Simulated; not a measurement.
# SiSb6Ru2, a composed functional: a self-consistent calculation at fixed positions

Program: an electronic-structure code (development build), plane waves with its own PAW datasets. The cell is a known structure type with other elements put in, at an estimated volume. It was generated, and needn't be a real material.

## Input

Lengths are in Å, energies in eV and positions fractional. Keys for the starting density, mixing and convergence are left out.

```yaml
crystal:
  lattice:
    - [7.504111, 0.0, 0.0]
    - [-3.752055, 6.498755, 0.0]
    - [0.0, 0.0, 6.214342]
  atoms:
    - { symbol: Si, position: [0.0, 0.0, 0.0] }
    - { symbol: Sb, position: [0.136, 0.864, 0.2] }
    - { symbol: Sb, position: [0.136, 0.272, 0.2] }
    - { symbol: Sb, position: [0.728, 0.864, 0.2] }
    - { symbol: Sb, position: [0.864, 0.136, 0.8] }
    - { symbol: Sb, position: [0.272, 0.136, 0.8] }
    - { symbol: Sb, position: [0.864, 0.728, 0.8] }
    - { symbol: Ru, position: [0.33333, 0.66667, 0.25] }
    - { symbol: Ru, position: [0.66667, 0.33333, 0.75] }
kpoints:
  mp_grid: { grid: [2, 2, 2], shift: [0, 0, 0] }
magnetization:
  spin_polarized: false
scf:
  occupations: { method: fermi_dirac, width: 0.0186 }
hamiltonian:
  pseudopotentials: { kind: paw }
  xc: { exchange: pbe, correlation: pbe, exx: { coeff: 0.144 } }
basis:
  ecutwfc: 420
```

## Result

The hybrid ran on the mesh above. Its free energy and density were then corrected to a 3×3×3 mesh, by adding the change that a PBE run showed between the two meshes.

- Free energy: -51294.2251 eV per cell, -5699.3583 eV per atom (its zero depends on the PAW datasets)
- Valence electrons: 126
- k-points at the start of the run: 4
- Spin: not polarised

Electrons near each atom are the smooth valence density's integral over a sphere (radii in Å: Si 1.40, Sb 1.40, Ru 1.40). The spheres may overlap, only waves up to 11 Å⁻¹ are summed, and the values aren't ionic charges.

| Atom | Electrons |
|---|---|
| Si 1 | 6.05 |
| Sb 2 | 13.38 |
| Sb 3 | 13.38 |
| Sb 4 | 13.38 |
| Sb 5 | 13.38 |
| Sb 6 | 13.38 |
| Sb 7 | 13.38 |
| Ru 8 | 14.98 |
| Ru 9 | 14.98 |

Long-wave Fourier components of the smooth valence density, as its integral over the cell times exp(-iG·r), in electrons:

| h k l | d, Å | Re | Im |
|---|---|---|---|
| 0 1 0 | 6.499 | 19.4 | 0.00 |
| 1 -1 0 | 6.499 | 19.4 | 0.00 |
| 1 0 0 | 6.499 | 19.4 | 0.00 |
| 0 0 1 | 6.214 | 27.1 | 0.00 |
| 0 1 1 | 4.491 | 43.8 | 0.00 |
| 0 1 -1 | 4.491 | -22.5 | 0.00 |
| 1 0 1 | 4.491 | -22.5 | 0.00 |
| 1 0 -1 | 4.491 | 43.8 | 0.00 |
| 1 -1 1 | 4.491 | 43.8 | 0.00 |
| 1 -1 -1 | 4.491 | -22.5 | 0.00 |
| 1 1 0 | 3.752 | 11.1 | 0.00 |
| 1 -2 0 | 3.752 | 11.1 | 0.00 |
| 2 -1 0 | 3.752 | 11.1 | 0.00 |
| 0 2 0 | 3.249 | -32.0 | 0.00 |

This state isn't known to be the ground state.
